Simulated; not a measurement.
# AgMg2La, r2SCAN: a self-consistent calculation at fixed positions

Program: an electronic-structure code (development build), plane waves with its own PAW datasets. The cell is a known structure type with other elements put in, then strained and with its atoms displaced. It was generated, and needn't be a real material.

## Input

Lengths are in Å, energies in eV and positions fractional. Keys for the starting density, mixing and convergence are left out.

```yaml
crystal:
  lattice:
    - [-0.027004, 3.609305, 3.629765]
    - [3.673933, 0.067017, 3.535744]
    - [3.731723, 3.573075, 0.009226]
  atoms:
    - { symbol: Ag, position: [0.973412, 0.057287, 0.959449] }
    - { symbol: Mg, position: [0.241742, 0.297861, 0.172052] }
    - { symbol: Mg, position: [0.824396, 0.740529, 0.665047] }
    - { symbol: La, position: [0.493152, 0.523799, 0.449319] }
kpoints:
  mp_grid: { grid: [4, 5, 4], shift: [0.0, 0.5, 0.5] }
magnetization:
  spin_polarized: false
scf:
  occupations: { method: fermi_dirac, width: 0.037 }
  lower_state_search: "off"
hamiltonian:
  pseudopotentials: { kind: paw }
  xc: r2scan
basis:
  ecutwfc: 500
```

## Result

- Free energy: -17721.5383 eV per cell, -4430.3846 eV per atom (its zero depends on the PAW datasets)
- Energy extrapolated to zero smearing: -17721.5343 eV per cell
- Valence electrons: 50
- k-points at the start of the run: 40
- Spin: not polarised

Electrons near each atom are the smooth valence density's integral over a sphere (radii in Å: Ag 1.40, Mg 1.40, La 1.40). The spheres may overlap, only waves up to 11 Å⁻¹ are summed, and the values aren't ionic charges.

| Atom | Electrons |
|---|---|
| Ag 1 | 18.04 |
| Mg 2 | 8.96 |
| Mg 3 | 9.00 |
| La 4 | 8.29 |

Long-wave Fourier components of the smooth valence density, as its integral over the cell times exp(-iG·r), in electrons:

| h k l | d, Å | Re | Im |
|---|---|---|---|
| 1 0 0 | 4.236 | 13.0 | 1.42 |
| 1 1 1 | 4.195 | 8.31 | -0.53 |
| 0 0 1 | 4.176 | 8.62 | 1.75 |
| 0 1 0 | 4.090 | 5.36 | -4.10 |
| 0 1 1 | 3.716 | 5.67 | -6.41 |
| 1 1 0 | 3.576 | 4.59 | 1.65 |
| 1 0 1 | 3.557 | 3.52 | 3.16 |
| 1 0 -1 | 2.607 | 23.5 | -10.2 |
| 1 1 2 | 2.581 | 23.2 | 13.4 |
| 2 1 1 | 2.559 | 25.9 | 2.89 |
| 1 -1 0 | 2.558 | 24.1 | 5.04 |
| 1 2 1 | 2.547 | 26.3 | -2.23 |
| 0 1 -1 | 2.486 | 21.4 | -14.9 |
| 1 -1 -1 | 2.239 | 2.61 | 5.94 |

This state isn't known to be the ground state.
